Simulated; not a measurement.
# S4Nb2Sn2, BLYP: a self-consistent calculation at fixed positions

Program: an electronic-structure code (development build), plane waves with its own PAW datasets. The cell is strained, with displaced atoms. It was generated, and needn't be a real material.

## Input

Lengths are in Å, energies in eV and positions fractional. Keys for the starting density, mixing and convergence are left out.

```yaml
crystal:
  lattice:
    - [3.219276, 0.008039, -0.047919]
    - [-1.602675, 2.9928, -0.023785]
    - [-0.250407, -0.288094, 17.455609]
  atoms:
    - { symbol: S, position: [0.953048, 0.966391, 0.161959] }
    - { symbol: S, position: [0.015942, 0.99332, 0.66105] }
    - { symbol: S, position: [0.988439, 0.990946, 0.336149] }
    - { symbol: S, position: [0.024581, 0.003203, 0.847918] }
    - { symbol: Nb, position: [0.289916, 0.628579, 0.249383] }
    - { symbol: Nb, position: [0.673439, 0.274413, 0.748595] }
    - { symbol: Sn, position: [0.025156, 0.02832, 0.000635] }
    - { symbol: Sn, position: [0.933161, 0.982844, 0.49986] }
kpoints:
  mp_grid: { grid: [6, 6, 1], shift: [0.5, 0.0, 0.5] }
magnetization:
  spin_polarized: false
scf:
  occupations: { method: fermi_dirac, width: 0.0409 }
  lower_state_search: "off"
hamiltonian:
  pseudopotentials: { kind: paw }
  xc: blyp
basis:
  ecutwfc: 420
```

## Result

- Free energy: -24843.8301 eV per cell, -3105.4788 eV per atom (its zero depends on the PAW datasets)
- Energy extrapolated to zero smearing: -24843.8200 eV per cell
- Valence electrons: 78
- k-points at the start of the run: 18
- Spin: not polarised

Electrons near each atom are the smooth valence density's integral over a sphere (radii in Å: S 1.32, Nb 1.40, Sn 1.40). The spheres may overlap, only waves up to 11 Å⁻¹ are summed, and the values aren't ionic charges.

| Atom | Electrons |
|---|---|
| S 1 | 5.56 |
| S 2 | 5.59 |
| S 3 | 5.56 |
| S 4 | 5.44 |
| Nb 5 | 11.59 |
| Nb 6 | 11.48 |
| Sn 7 | 12.14 |
| Sn 8 | 12.12 |

Long-wave Fourier components of the smooth valence density, as the integral over the cell of the density times exp(-iG·r), in electrons:

| h k l | d, Å | Re | Im |
|---|---|---|---|
| 0 0 1 | 17.443 | 0.27 | -0.33 |
| 0 0 2 | 8.722 | -7.17 | -0.20 |
| 0 0 3 | 5.814 | 0.31 | 0.98 |
| 0 0 4 | 4.361 | 29.0 | 0.86 |
| 0 0 5 | 3.489 | -1.31 | -0.60 |
| 0 1 0 | 2.996 | 20.8 | -1.58 |
| 0 1 -1 | 2.968 | -12.0 | -5.58 |
| 0 1 1 | 2.937 | 11.9 | 1.40 |
| 0 0 6 | 2.907 | 12.6 | -1.31 |
| 0 1 -2 | 2.862 | 16.3 | 0.74 |
| 1 0 0 | 2.840 | 19.6 | 1.63 |
| 1 -1 0 | 2.830 | 16.0 | 3.76 |
| 1 0 -1 | 2.821 | 11.1 | -2.76 |
| 0 1 2 | 2.805 | 16.8 | 0.94 |

This state isn't known to be the ground state.
